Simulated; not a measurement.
# Si4Ca4Sn4Ru2, a composed functional: a self-consistent calculation at fixed positions

Program: an electronic-structure code (development build), plane waves with its own PAW datasets. The cell is a stack of two films. It was generated, and needn't be a real material.

## Input

Lengths are in Å, energies in eV and positions fractional. Keys for the starting density, mixing and convergence are left out.

```yaml
crystal:
  lattice:
    - [5.524369, -0.012307, 0.040756]
    - [-1.645596, 5.41236, 0.002122]
    - [0.080177, 0.028728, 10.90214]
  atoms:
    - { symbol: Si, position: [0.690507, 0.57835, 0.088412] }
    - { symbol: Si, position: [0.541349, 0.129203, 0.383387] }
    - { symbol: Si, position: [0.354134, 0.260362, 0.200797] }
    - { symbol: Si, position: [0.212546, 0.807712, 0.479132] }
    - { symbol: Ca, position: [0.232427, 0.742, 0.17211] }
    - { symbol: Ca, position: [0.080049, 0.276491, 0.464317] }
    - { symbol: Ca, position: [0.806419, 0.118228, 0.116985] }
    - { symbol: Ca, position: [0.663375, 0.642269, 0.399338] }
    - { symbol: Sn, position: [0.299869, 0.223155, 0.851418] }
    - { symbol: Sn, position: [0.897015, 0.657614, 0.905369] }
    - { symbol: Sn, position: [0.782545, 0.087379, 0.741606] }
    - { symbol: Sn, position: [0.190355, 0.690635, 0.677547] }
    - { symbol: Ru, position: [0.430569, 0.770814, 0.88007] }
    - { symbol: Ru, position: [0.651765, 0.558943, 0.709462] }
kpoints:
  mp_grid: { grid: [4, 4, 2], shift: [0.0, 0.5, 0.0] }
magnetization:
  spin_polarized: false
scf:
  occupations: { method: fermi_dirac, width: 0.013 }
hamiltonian:
  pseudopotentials: { kind: paw }
  xc: { exchange: { rpbe: 0.48, rpw86: 0.52 }, correlation: pbesol }
basis:
  ecutwfc: 420
```

## Result

- Free energy: -45989.8398 eV per cell, -3284.9886 eV per atom (its zero depends on the PAW datasets)
- Energy extrapolated to zero smearing: -45989.8382 eV per cell
- Valence electrons: 144
- k-points at the start of the run: 16
- Spin: not polarised

Electrons near each atom are the smooth valence density's integral over a sphere (radii in Å: Si 1.40, Ca 1.40, Sn 1.40, Ru 1.40). The spheres may overlap, only waves up to 11 Å⁻¹ are summed, and the values aren't ionic charges.

| Atom | Electrons |
|---|---|
| Si 1 | 3.58 |
| Si 2 | 3.41 |
| Si 3 | 3.37 |
| Si 4 | 3.63 |
| Ca 5 | 8.53 |
| Ca 6 | 8.52 |
| Ca 7 | 8.50 |
| Ca 8 | 8.52 |
| Sn 9 | 12.23 |
| Sn 10 | 12.59 |
| Sn 11 | 12.28 |
| Sn 12 | 12.57 |
| Ru 13 | 15.17 |
| Ru 14 | 15.15 |

Long-wave Fourier components of the smooth valence density, as its integral over the cell times exp(-iG·r), in electrons:

| h k l | d, Å | Re | Im |
|---|---|---|---|
| 0 0 1 | 10.901 | 12.2 | 38.1 |
| 0 0 2 | 5.451 | -20.8 | 14.3 |
| 0 1 0 | 5.409 | -10.2 | 21.5 |
| 1 0 0 | 5.281 | -6.24 | 2.78 |
| 0 1 1 | 4.855 | -4.34 | -0.21 |
| 0 1 -1 | 4.835 | 17.6 | 13.8 |
| 1 0 1 | 4.782 | -7.21 | -5.65 |
| 1 0 -1 | 4.724 | -1.54 | 5.34 |
| 1 -1 0 | 4.494 | -1.03 | 4.98 |
| 1 -1 1 | 4.168 | -3.24 | -0.59 |
| 1 -1 -1 | 4.142 | -6.39 | -5.80 |
| 0 1 2 | 3.849 | -2.05 | -3.36 |
| 0 1 -2 | 3.829 | 1.24 | -1.81 |
| 1 0 2 | 3.823 | 14.0 | -14.3 |

This state isn't known to be the ground state.
